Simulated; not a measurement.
# As2Cr2In2, PBE with spin-orbit coupling: a self-consistent calculation at fixed positions

Program: an electronic-structure code (development build), plane waves with its own PAW datasets. The cell is a known structure type with other elements put in, at an estimated volume. It was generated, and needn't be a real material.

## Input

Lengths are in Å, energies in eV and positions fractional. Keys for the starting density, mixing and convergence are left out.

```yaml
crystal:
  lattice:
    - [4.220808, 0.0, 0.0]
    - [0.0, 4.220808, 0.0]
    - [0.0, 0.0, 7.001655]
  atoms:
    - { symbol: As, position: [0.0, 0.5, 0.7783] }
    - { symbol: As, position: [0.5, 0.0, 0.2217] }
    - { symbol: Cr, position: [0.0, 0.5, 0.353] }
    - { symbol: Cr, position: [0.5, 0.0, 0.647] }
    - { symbol: In, position: [0.0, 0.0, 0.0] }
    - { symbol: In, position: [0.5, 0.5, 0.0] }
kpoints:
  mp_grid: { grid: [4, 4, 3], shift: [0.0, 0.0, 0.0] }
magnetization:
  noncollinear: true
  spin_orbit: true
scf:
  occupations: { method: fermi_dirac, width: 0.0146 }
hamiltonian:
  pseudopotentials: { kind: paw_fr }
  xc: pbe
basis:
  ecutwfc: 420
```

## Result

- Free energy: -27658.6382 eV per cell, -4609.7730 eV per atom (its zero depends on the PAW datasets)
- Energy extrapolated to zero smearing: -27658.6293 eV per cell
- Valence electrons: 84
- k-points at the start of the run: 12
- Spin: spinor wavefunctions, with every site's spin moment under 0.01 μB

Electrons near each atom are the smooth valence density's integral over a sphere (radii in Å: As 1.40, Cr 1.40, In 1.40). The spheres may overlap, only waves up to 11 Å⁻¹ are summed, and the values aren't ionic charges.

| Atom | Electrons |
|---|---|
| As 1 | 14.16 |
| As 2 | 14.16 |
| Cr 3 | 12.72 |
| Cr 4 | 12.72 |
| In 5 | 11.75 |
| In 6 | 11.75 |

Long-wave Fourier components of the smooth valence density, as its integral over the cell times exp(-iG·r), in electrons:

| h k l | d, Å | Re | Im |
|---|---|---|---|
| 0 0 1 | 7.002 | 12.4 | 0.00 |
| 0 1 1 | 3.615 | 0.00 | -5.42 |
| 0 1 -1 | 3.615 | 0.00 | 5.42 |
| 1 0 1 | 3.615 | 0.00 | 5.42 |
| 1 0 -1 | 3.615 | 0.00 | -5.42 |
| 0 0 2 | 3.501 | -9.14 | 0.00 |
| 1 1 0 | 2.985 | -23.6 | 0.00 |
| 1 -1 0 | 2.985 | -23.6 | 0.00 |
| 1 1 1 | 2.745 | 21.0 | 0.00 |
| 1 1 -1 | 2.745 | 21.0 | 0.00 |
| 1 -1 1 | 2.745 | 21.0 | 0.00 |
| 1 -1 -1 | 2.745 | 21.0 | 0.00 |
| 0 1 2 | 2.695 | 0.00 | -23.1 |
| 0 1 -2 | 2.695 | 0.00 | 23.1 |

A later search on this cell and these settings reached a state 678 meV per atom lower, so the state above isn't the ground state.
